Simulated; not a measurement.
# Ca2Ni2Ga4, a composed functional: a self-consistent calculation at fixed positions

Program: an electronic-structure code (development build), plane waves with its own PAW datasets. The cell is strained, with displaced atoms. It was generated, and needn't be a real material.

## Input

Lengths are in Å, energies in eV and positions fractional. Keys for the starting density, mixing and convergence are left out.

```yaml
crystal:
  lattice:
    - [4.018784, 0.024348, 0.113546]
    - [1.978299, -5.189329, -0.126965]
    - [-0.194734, -0.246754, -7.138512]
  atoms:
    - { symbol: Ca, position: [0.381461, 0.11867, 0.231019] }
    - { symbol: Ca, position: [0.568612, 0.858257, 0.784334] }
    - { symbol: Ni, position: [0.28756, 0.446131, 0.751955] }
    - { symbol: Ni, position: [0.755426, 0.569743, 0.232013] }
    - { symbol: Ga, position: [0.179502, 0.705421, 0.423893] }
    - { symbol: Ga, position: [0.90722, 0.291936, 0.939247] }
    - { symbol: Ga, position: [0.837105, 0.303899, 0.558453] }
    - { symbol: Ga, position: [0.170451, 0.64797, 0.062797] }
kpoints:
  mp_grid: { grid: [3, 2, 2], shift: [0, 0, 0] }
magnetization:
  spin_polarized: false
scf:
  occupations: { method: fermi_dirac }
hamiltonian:
  pseudopotentials: { kind: paw }
  xc: { preset: r2scan0, exx: 0.381 }
basis:
  ecutwfc: 500
```

## Result

The hybrid ran on the mesh above. Its free energy and density were then corrected to a 5×4×3 mesh, by adding the change that an r2SCAN run showed between the two meshes.

- Free energy: -30481.1605 eV per cell, -3810.1451 eV per atom (its zero depends on the PAW datasets)
- Valence electrons: 108
- k-points at the start of the run: 8
- Spin: not polarised

Electrons near each atom are the smooth valence density's integral over a sphere (radii in Å: Ca 1.40, Ni 1.38, Ga 1.40). The spheres may overlap, only waves up to 11 Å⁻¹ are summed, and the values aren't ionic charges.

| Atom | Electrons |
|---|---|
| Ca 1 | 8.48 |
| Ca 2 | 8.41 |
| Ni 3 | 17.81 |
| Ni 4 | 17.90 |
| Ga 5 | 11.99 |
| Ga 6 | 12.14 |
| Ga 7 | 11.90 |
| Ga 8 | 12.26 |

Long-wave Fourier components of the smooth valence density, as its integral over the cell times exp(-iG·r), in electrons:

| h k l | d, Å | Re | Im |
|---|---|---|---|
| 0 0 1 | 7.117 | 5.42 | -1.39 |
| 0 1 0 | 5.192 | -36.2 | 0.64 |
| 0 1 1 | 4.340 | 14.3 | -0.12 |
| 0 1 -1 | 4.062 | -19.6 | -0.09 |
| 1 0 0 | 3.756 | 9.24 | -5.19 |
| 1 1 0 | 3.733 | 0.59 | -2.92 |
| 0 0 2 | 3.559 | -13.9 | -0.50 |
| 1 0 -1 | 3.432 | -7.96 | 2.41 |
| 1 1 -1 | 3.342 | 3.96 | -5.22 |
| 1 1 1 | 3.271 | -20.2 | 3.24 |
| 1 0 1 | 3.221 | 11.4 | -4.98 |
| 0 1 2 | 3.035 | 5.79 | 1.27 |
| 0 1 -2 | 2.845 | 11.5 | -8.87 |
| 1 0 -2 | 2.688 | 19.7 | -0.37 |

This state isn't known to be the ground state.
